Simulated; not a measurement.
# BiAgCs2Br6, r2SCANh: a self-consistent calculation at fixed positions

Program: an electronic-structure code (development build), plane waves with its own PAW datasets. The cell is strained, with displaced atoms. It was generated, and needn't be a real material.

## Input

Lengths are in Å, energies in eV and positions fractional. Keys for the starting density, mixing and convergence are left out.

```yaml
crystal:
  lattice:
    - [-0.012026, 5.728952, 5.559871]
    - [5.647813, 0.013107, 5.534738]
    - [5.64289, 5.698896, 0.01803]
  atoms:
    - { symbol: Bi, position: [0.998344, 0.99024, 0.001728] }
    - { symbol: Ag, position: [0.496905, 0.492007, 0.503856] }
    - { symbol: Cs, position: [0.247969, 0.241708, 0.25498] }
    - { symbol: Cs, position: [0.750708, 0.748739, 0.745191] }
    - { symbol: Br, position: [0.25384, 0.749765, 0.248973] }
    - { symbol: Br, position: [0.248886, 0.747147, 0.760946] }
    - { symbol: Br, position: [0.75641, 0.24968, 0.752441] }
    - { symbol: Br, position: [0.747362, 0.249773, 0.250181] }
    - { symbol: Br, position: [0.245688, 0.249334, 0.746938] }
    - { symbol: Br, position: [0.748071, 0.764721, 0.240471] }
kpoints:
  mp_grid: { grid: [2, 2, 2], shift: [0, 0, 0] }
magnetization:
  spin_polarized: false
scf:
  occupations: { method: fermi_dirac }
hamiltonian:
  pseudopotentials: { kind: paw }
  xc: r2scanh
basis:
  ecutwfc: 500
```

## Result

The hybrid ran on the mesh above. Its free energy and density were then corrected to a 3×3×3 mesh, by adding the change that an r2SCAN run showed between the two meshes.

- Free energy: -48154.6085 eV per cell, -4815.4609 eV per atom (its zero depends on the PAW datasets)
- Valence electrons: 94
- k-points at the start of the run: 8
- Spin: not polarised

Electrons near each atom are the smooth valence density's integral over a sphere (radii in Å: Bi 1.40, Ag 1.40, Cs 1.40, Br 1.40). The spheres may overlap, only waves up to 11 Å⁻¹ are summed, and the values aren't ionic charges.

| Atom | Electrons |
|---|---|
| Bi 1 | 12.64 |
| Ag 2 | 17.88 |
| Cs 3 | 6.67 |
| Cs 4 | 6.67 |
| Br 5 | 6.10 |
| Br 6 | 6.12 |
| Br 7 | 6.11 |
| Br 8 | 6.11 |
| Br 9 | 6.13 |
| Br 10 | 6.15 |

Long-wave Fourier components of the smooth valence density, as its integral over the cell times exp(-iG·r), in electrons:

| h k l | d, Å | Re | Im |
|---|---|---|---|
| 1 0 0 | 6.528 | -4.37 | -0.23 |
| 1 1 1 | 6.510 | -3.62 | -0.11 |
| 0 1 0 | 6.489 | -3.85 | -0.18 |
| 0 0 1 | 6.482 | -4.27 | 0.27 |
| 1 0 1 | 5.707 | 27.1 | 0.68 |
| 0 1 1 | 5.651 | 27.1 | 0.86 |
| 1 1 0 | 5.538 | 26.9 | 1.75 |
| 1 -1 0 | 4.022 | 25.4 | -0.38 |
| 1 1 2 | 4.010 | 25.4 | 2.36 |
| 2 1 1 | 3.990 | 25.3 | 2.29 |
| 0 1 -1 | 3.959 | 25.2 | 3.14 |
| 1 0 -1 | 3.958 | 25.2 | 0.43 |
| 1 2 1 | 3.953 | 25.1 | 3.20 |
| 2 0 1 | 3.439 | -5.37 | -0.10 |

This state isn't known to be the ground state.
